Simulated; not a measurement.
# Cd2Cu2S4Cs2, r2SCAN: a self-consistent calculation at fixed positions

Program: an electronic-structure code (development build), plane waves with its own PAW datasets. The cell is disordered. It was generated, and needn't be a real material.

## Input

Lengths are in Å, energies in eV and positions fractional. Keys for the starting density, mixing and convergence are left out.

```yaml
crystal:
  lattice:
    - [7.527764, -0.137386, 2.569565]
    - [-0.890516, 5.792729, 1.392036]
    - [-0.640786, 0.207995, 6.497971]
  atoms:
    - { symbol: Cd, position: [0.853764, 0.746057, 0.974304] }
    - { symbol: Cd, position: [0.751993, 0.282408, 0.285354] }
    - { symbol: Cu, position: [0.865016, 0.239254, 0.854428] }
    - { symbol: Cu, position: [0.205562, 0.286401, 0.902599] }
    - { symbol: S, position: [0.601926, 0.410568, 0.640857] }
    - { symbol: S, position: [0.296251, 0.166442, 0.273293] }
    - { symbol: S, position: [0.854379, 0.948632, 0.561152] }
    - { symbol: S, position: [0.515216, 0.520508, 0.134282] }
    - { symbol: Cs, position: [0.419766, 0.871668, 0.706433] }
    - { symbol: Cs, position: [0.113541, 0.619746, 0.354819] }
kpoints:
  mp_grid: { grid: [3, 3, 3], shift: [0.5, 0.0, 0.5] }
magnetization:
  spin_polarized: false
scf:
  occupations: { method: fermi_dirac }
  lower_state_search: "off"
hamiltonian:
  pseudopotentials: { kind: paw }
  xc: r2scan
basis:
  ecutwfc: 500
```

## Result

- Free energy: -44793.3269 eV per cell, -4479.3327 eV per atom (its zero depends on the PAW datasets)
- Energy extrapolated to zero smearing: -44793.2390 eV per cell
- Valence electrons: 120
- k-points at the start of the run: 14
- Spin: not polarised

Electrons near each atom are the smooth valence density's integral over a sphere (radii in Å: Cd 1.40, Cu 1.40, S 1.32, Cs 1.40). The spheres may overlap, only waves up to 11 Å⁻¹ are summed, and the values aren't ionic charges.

| Atom | Electrons |
|---|---|
| Cd 1 | 18.61 |
| Cd 2 | 18.63 |
| Cu 3 | 18.05 |
| Cu 4 | 17.99 |
| S 5 | 5.10 |
| S 6 | 5.10 |
| S 7 | 5.18 |
| S 8 | 5.14 |
| Cs 9 | 6.70 |
| Cs 10 | 6.69 |

Long-wave Fourier components of the smooth valence density, as its integral over the cell times exp(-iG·r), in electrons:

| h k l | d, Å | Re | Im |
|---|---|---|---|
| 1 0 0 | 7.653 | 19.7 | 24.0 |
| 0 0 1 | 6.063 | 27.7 | 7.90 |
| 0 1 0 | 5.722 | -8.88 | -29.8 |
| 1 0 1 | 5.504 | 22.5 | 10.3 |
| 0 1 1 | 4.981 | -4.33 | 2.84 |
| 1 -1 0 | 4.965 | 1.33 | 3.24 |
| 1 1 1 | 4.337 | -12.5 | -15.2 |
| 1 1 0 | 4.277 | 2.88 | -3.26 |
| 1 0 -1 | 4.243 | 10.2 | -5.23 |
| 1 -1 -1 | 4.029 | 39.4 | -7.43 |
| 2 0 0 | 3.827 | -31.1 | 23.3 |
| 2 0 1 | 3.702 | -24.2 | 24.3 |
| 1 -1 1 | 3.677 | 4.82 | 17.0 |
| 0 1 -1 | 3.647 | -6.90 | -12.5 |

This state isn't known to be the ground state.
